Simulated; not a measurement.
# Ca2Sb2Cu2, PBE with spin-orbit coupling: a self-consistent calculation at fixed positions

Program: an electronic-structure code (development build), plane waves with its own PAW datasets. The cell is strained, with displaced atoms. It was generated, and needn't be a real material.

## Input

Lengths are in Å, energies in eV and positions fractional. Keys for the starting density, mixing and convergence are left out.

```yaml
crystal:
  lattice:
    - [4.379995, -0.008555, -0.006933]
    - [-2.197406, 3.797379, 0.012114]
    - [-0.012688, 0.018274, 8.002766]
  atoms:
    - { symbol: Ca, position: [0.988366, 0.927513, 0.988829] }
    - { symbol: Ca, position: [0.962633, 0.964968, 0.483514] }
    - { symbol: Sb, position: [0.277651, 0.633724, 0.752399] }
    - { symbol: Sb, position: [0.707787, 0.32049, 0.242067] }
    - { symbol: Cu, position: [0.374286, 0.649572, 0.27694] }
    - { symbol: Cu, position: [0.708648, 0.334835, 0.75489] }
kpoints:
  mp_grid: { grid: [5, 5, 3], shift: [0.0, 0.5, 0.5] }
magnetization:
  noncollinear: true
  spin_orbit: true
scf:
  occupations: { method: fermi_dirac, width: 0.0383 }
hamiltonian:
  pseudopotentials: { kind: paw_fr }
  xc: pbe
basis:
  ecutwfc: 420
```

## Result

- Free energy: -29861.4949 eV per cell, -4976.9158 eV per atom (its zero depends on the PAW datasets)
- Energy extrapolated to zero smearing: -29861.4944 eV per cell
- Valence electrons: 88
- k-points at the start of the run: 38
- Spin: spinor wavefunctions, with every site's spin moment under 0.01 μB

Electrons near each atom are the smooth valence density's integral over a sphere (radii in Å: Ca 1.40, Sb 1.40, Cu 1.40). The spheres may overlap, only waves up to 11 Å⁻¹ are summed, and the values aren't ionic charges.

| Atom | Electrons |
|---|---|
| Ca 1 | 8.49 |
| Ca 2 | 8.49 |
| Sb 3 | 13.50 |
| Sb 4 | 13.39 |
| Cu 5 | 18.67 |
| Cu 6 | 18.85 |

Long-wave Fourier components of the smooth valence density, as the integral over the cell of the density times exp(-iG·r), in electrons:

| h k l | d, Å | Re | Im |
|---|---|---|---|
| 0 0 1 | 8.003 | -1.59 | -0.03 |
| 0 0 2 | 4.001 | -39.7 | 8.05 |
| 1 -1 0 | 3.800 | -15.5 | 3.45 |
| 0 1 0 | 3.793 | -16.7 | 1.87 |
| 1 0 0 | 3.787 | -6.81 | 5.94 |
| 1 -1 -1 | 3.439 | -12.8 | 1.73 |
| 0 1 1 | 3.434 | 9.64 | -2.94 |
| 1 -1 1 | 3.426 | 11.1 | -12.8 |
| 1 0 -1 | 3.424 | 7.94 | -5.81 |
| 1 0 1 | 3.422 | -4.50 | 9.11 |
| 0 1 -1 | 3.421 | -8.65 | 0.02 |
| 1 -1 -2 | 2.762 | 37.6 | -6.96 |
| 0 1 2 | 2.759 | 29.0 | 4.73 |
| 1 0 -2 | 2.751 | 23.2 | -0.84 |

This state isn't known to be the ground state.
